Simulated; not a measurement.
# O5Ba2YRu, a composed functional: a self-consistent calculation at fixed positions

Program: an electronic-structure code (development build), plane waves with its own PAW datasets. The cell is a crystal's, with a point defect. It was generated, and needn't be a real material.

## Input

Lengths are in Å, energies in eV and positions fractional. Keys for the starting density, mixing and convergence are left out.

```yaml
crystal:
  lattice:
    - [0.020577, 4.295353, 4.174255]
    - [4.359533, -0.019007, 4.213839]
    - [4.313436, 4.288839, 0.027091]
  atoms:
    - { symbol: O, position: [0.731763, 0.268668, 0.249028] }
    - { symbol: O, position: [0.22032, 0.724756, 0.315801] }
    - { symbol: O, position: [0.238924, 0.767476, 0.752275] }
    - { symbol: O, position: [0.739444, 0.264244, 0.727931] }
    - { symbol: O, position: [0.272996, 0.247577, 0.737384] }
    - { symbol: Ba, position: [0.236811, 0.247748, 0.263917] }
    - { symbol: Ba, position: [0.724137, 0.750861, 0.765215] }
    - { symbol: "Y", position: [0.997676, 0.989285, 0.027924] }
    - { symbol: Ru, position: [0.491111, 0.49852, 0.506121] }
kpoints:
  mp_grid: { grid: [4, 4, 4], shift: [0.0, 0.0, 0.0] }
magnetization:
  spin_polarized: false
scf:
  occupations: { method: fermi_dirac }
  lower_state_search: "off"
hamiltonian:
  pseudopotentials: { kind: paw }
  xc: { exchange: { b88: 0.88, rpw86: 0.12 }, correlation: pbesol }
basis:
  ecutwfc: 420
```

## Result

- Free energy: -24614.9830 eV per cell, -2734.9981 eV per atom (its zero depends on the PAW datasets)
- Energy extrapolated to zero smearing: -24614.8315 eV per cell
- Valence electrons: 77
- k-points at the start of the run: 36
- Spin: not polarised

Electrons near each atom are the smooth valence density's integral over a sphere (radii in Å: O 0.95, Ba 1.40, Y 1.40, Ru 1.40). The spheres may overlap, only waves up to 11 Å⁻¹ are summed, and the values aren't ionic charges.

| Atom | Electrons |
|---|---|
| O 1 | 5.63 |
| O 2 | 5.66 |
| O 3 | 5.61 |
| O 4 | 5.60 |
| O 5 | 5.64 |
| Ba 6 | 7.35 |
| Ba 7 | 7.35 |
| Y 8 | 9.15 |
| Ru 9 | 15.23 |

Long-wave Fourier components of the smooth valence density, as its integral over the cell times exp(-iG·r), in electrons:

| h k l | d, Å | Re | Im |
|---|---|---|---|
| 0 1 0 | 4.969 | -6.19 | -5.20 |
| 1 1 1 | 4.940 | -5.63 | -6.65 |
| 1 0 0 | 4.907 | -5.81 | -6.12 |
| 0 0 1 | 4.898 | -8.32 | 5.11 |
| 0 1 1 | 4.326 | 13.2 | 0.54 |
| 1 0 1 | 4.301 | 13.6 | -0.60 |
| 1 1 0 | 4.180 | 23.9 | 1.98 |
| 1 -1 0 | 3.059 | 8.47 | -2.47 |
| 1 1 2 | 3.041 | 8.68 | -0.55 |
| 1 2 1 | 3.030 | 17.4 | 2.34 |
| 0 1 -1 | 3.002 | 17.7 | 0.17 |
| 2 1 1 | 2.994 | 17.2 | 1.47 |
| 1 0 -1 | 2.983 | 16.0 | 5.61 |
| 0 2 1 | 2.615 | -3.42 | -4.01 |

This state isn't known to be the ground state.
